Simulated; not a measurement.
# Ba2O6Mn2, PBE: a self-consistent calculation at fixed positions

Program: an electronic-structure code (development build), plane waves with its own PAW datasets. The cell is a slab in vacuum. It was generated, and needn't be a real material.

## Input

Lengths are in Å, energies in eV and positions fractional. Keys for the starting density, mixing and convergence are left out.

```yaml
crystal:
  lattice:
    - [5.769059, 0.0, 0.0]
    - [0.013329, -4.825075, 0.0]
    - [0.0, 0.0, 13.648588]
  atoms:
    - { symbol: Ba, position: [0.961224, 0.756526, 0.233644] }
    - { symbol: Ba, position: [0.440468, 0.284137, 0.087627] }
    - { symbol: O, position: [0.941327, 0.238419, 0.087316] }
    - { symbol: O, position: [0.718333, 0.718167, 0.026777] }
    - { symbol: O, position: [0.2195, 0.258195, 0.283579] }
    - { symbol: O, position: [0.430933, 0.772081, 0.195183] }
    - { symbol: O, position: [0.738038, 0.251725, 0.263434] }
    - { symbol: O, position: [0.166083, 0.726354, 0.042557] }
    - { symbol: Mn, position: [0.444218, 0.037864, 0.33283] }
    - { symbol: Mn, position: [0.478943, 0.503982, 0.328209] }
  symmetry: { detect: false, time_reversal: true }
kpoints:
  mp_grid: { grid: [3, 4, 1], shift: [0.0, 0.0, 0.0] }
magnetization:
  spin_polarized: true
scf:
  occupations: { method: fermi_dirac }
  lower_state_search: "off"
hamiltonian:
  pseudopotentials: { kind: paw }
  xc: pbe
basis:
  ecutwfc: 420
```

## Result

- Free energy: -23093.4613 eV per cell, -2309.3461 eV per atom (its zero depends on the PAW datasets)
- Energy extrapolated to zero smearing: -23093.3543 eV per cell
- Valence electrons: 86
- k-points at the start of the run: 7
- Spin: collinear
- Total spin moment of the cell: about 4.2 μB

Electrons near each atom are the smooth valence density's integral over a sphere (radii in Å: Ba 1.40, O 0.95, Mn 1.40). The spheres may overlap, only waves up to 11 Å⁻¹ are summed, and the values aren't ionic charges. The spin moments are the program's own, from other spheres that don't overlap.

| Atom | Electrons | Spin moment, μB |
|---|---|---|
| Ba 1 | 7.35 | 0.00 |
| Ba 2 | 7.34 | 0.00 |
| O 3 | 5.24 | 1.27 |
| O 4 | 5.20 | 1.36 |
| O 5 | 5.64 | -0.03 |
| O 6 | 5.48 | 0.11 |
| O 7 | 5.50 | 0.05 |
| O 8 | 5.24 | 1.27 |
| Mn 9 | 14.72 | -2.95 |
| Mn 10 | 14.43 | 3.27 |

Long-wave Fourier components of the smooth valence density, as its integral over the cell times exp(-iG·r), in electrons:

| h k l | d, Å | Re | Im |
|---|---|---|---|
| 0 0 1 | 13.649 | 11.8 | -62.8 |
| 0 0 2 | 6.824 | -21.2 | 4.43 |
| 1 0 0 | 5.769 | -22.7 | -6.72 |
| 1 0 1 | 5.314 | 5.28 | 23.1 |
| 1 0 -1 | 5.314 | 18.0 | -16.2 |
| 0 1 0 | 4.825 | -2.49 | -2.77 |
| 0 0 3 | 4.550 | 30.4 | 1.85 |
| 0 1 1 | 4.549 | -7.95 | 6.88 |
| 0 1 -1 | 4.549 | 3.26 | 5.46 |
| 1 0 2 | 4.406 | 15.8 | -14.5 |
| 1 0 -2 | 4.406 | 7.29 | 22.1 |
| 0 1 2 | 3.940 | 2.99 | 7.30 |
| 0 1 -2 | 3.940 | -6.25 | 5.65 |
| 1 1 0 | 3.706 | 1.29 | 0.73 |

This state isn't known to be the ground state.
